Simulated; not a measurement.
# Re5S4PBr2, r2SCAN: a self-consistent calculation at fixed positions

Program: an electronic-structure code (development build), plane waves with its own PAW datasets. The cell is a slab in vacuum. It was generated, and needn't be a real material.

## Input

Lengths are in Å, energies in eV and positions fractional. Keys for the starting density, mixing and convergence are left out.

```yaml
crystal:
  lattice:
    - [6.07959, 0.0, 0.0]
    - [2.958872, -5.204553, 0.0]
    - [0.0, 0.0, 22.19511598]
  atoms:
    - { symbol: Re, position: [0.987335, 0.412137, 0.61608391] }
    - { symbol: Re, position: [0.363115, 0.65395, 0.38060057] }
    - { symbol: Re, position: [0.633645, 0.106753, 0.5249439] }
    - { symbol: Re, position: [0.440049, 0.645354, 0.52361371] }
    - { symbol: Re, position: [0.587617, 0.059941, 0.38082261] }
    - { symbol: S, position: [0.712394, 0.409509, 0.4420838] }
    - { symbol: S, position: [0.2871, 0.111803, 0.4574738] }
    - { symbol: P, position: [0.023415, 0.460208, 0.45274379] }
    - { symbol: S, position: [0.985623, 0.630479, 0.52717938] }
    - { symbol: S, position: [0.00827, 0.650445, 0.38233234] }
    - { symbol: Br, position: [0.318792, 0.980209, 0.61914998] }
    - { symbol: Br, position: [0.630988, 0.322507, 0.61939944] }
kpoints:
  mp_grid: { grid: [4, 4, 1], shift: [0.5, 0.0, 0.0] }
magnetization:
  spin_polarized: false
scf:
  occupations: { method: fermi_dirac }
hamiltonian:
  pseudopotentials: { kind: paw }
  xc: r2scan
basis:
  ecutwfc: 500
efield:
  axis: 3
  dipole_correction: true
```

## Result

- Free energy: -64352.1104 eV per cell, -5362.6759 eV per atom (its zero depends on the PAW datasets)
- Energy extrapolated to zero smearing: -64351.8612 eV per cell
- Valence electrons: 118
- k-points at the start of the run: 8
- Spin: not polarised

Electrons near each atom are the smooth valence density's integral over a sphere (radii in Å: Re 1.40, S 1.32, P 1.39, Br 1.40). The spheres may overlap, only waves up to 11 Å⁻¹ are summed, and the values aren't ionic charges.

| Atom | Electrons |
|---|---|
| Re 1 | 13.57 |
| Re 2 | 13.56 |
| Re 3 | 13.37 |
| Re 4 | 13.36 |
| Re 5 | 13.26 |
| S 6 | 5.73 |
| S 7 | 5.77 |
| P 8 | 6.38 |
| S 9 | 5.80 |
| S 10 | 5.95 |
| Br 11 | 6.22 |
| Br 12 | 6.28 |

Long-wave Fourier components of the smooth valence density, as its integral over the cell times exp(-iG·r), in electrons:

| h k l | d, Å | Re | Im |
|---|---|---|---|
| 0 0 1 | 22.195 | -98.2 | -4.52 |
| 0 0 2 | 11.098 | 50.5 | 5.61 |
| 0 0 3 | 7.398 | -2.06 | -1.99 |
| 0 0 4 | 5.549 | -23.6 | -4.84 |
| 1 0 0 | 5.285 | -20.8 | 1.33 |
| 1 1 0 | 5.214 | -1.60 | 4.29 |
| 0 1 0 | 5.205 | -10.4 | -2.07 |
| 1 0 1 | 5.141 | 15.7 | 8.98 |
| 1 0 -1 | 5.141 | 21.1 | -13.0 |
| 1 1 1 | 5.076 | 12.3 | -8.09 |
| 1 1 -1 | 5.076 | -11.1 | 0.09 |
| 0 1 1 | 5.067 | 18.8 | -3.11 |
| 0 1 -1 | 5.067 | -1.65 | 6.22 |
| 1 0 2 | 4.772 | -8.38 | -11.2 |

This state isn't known to be the ground state.
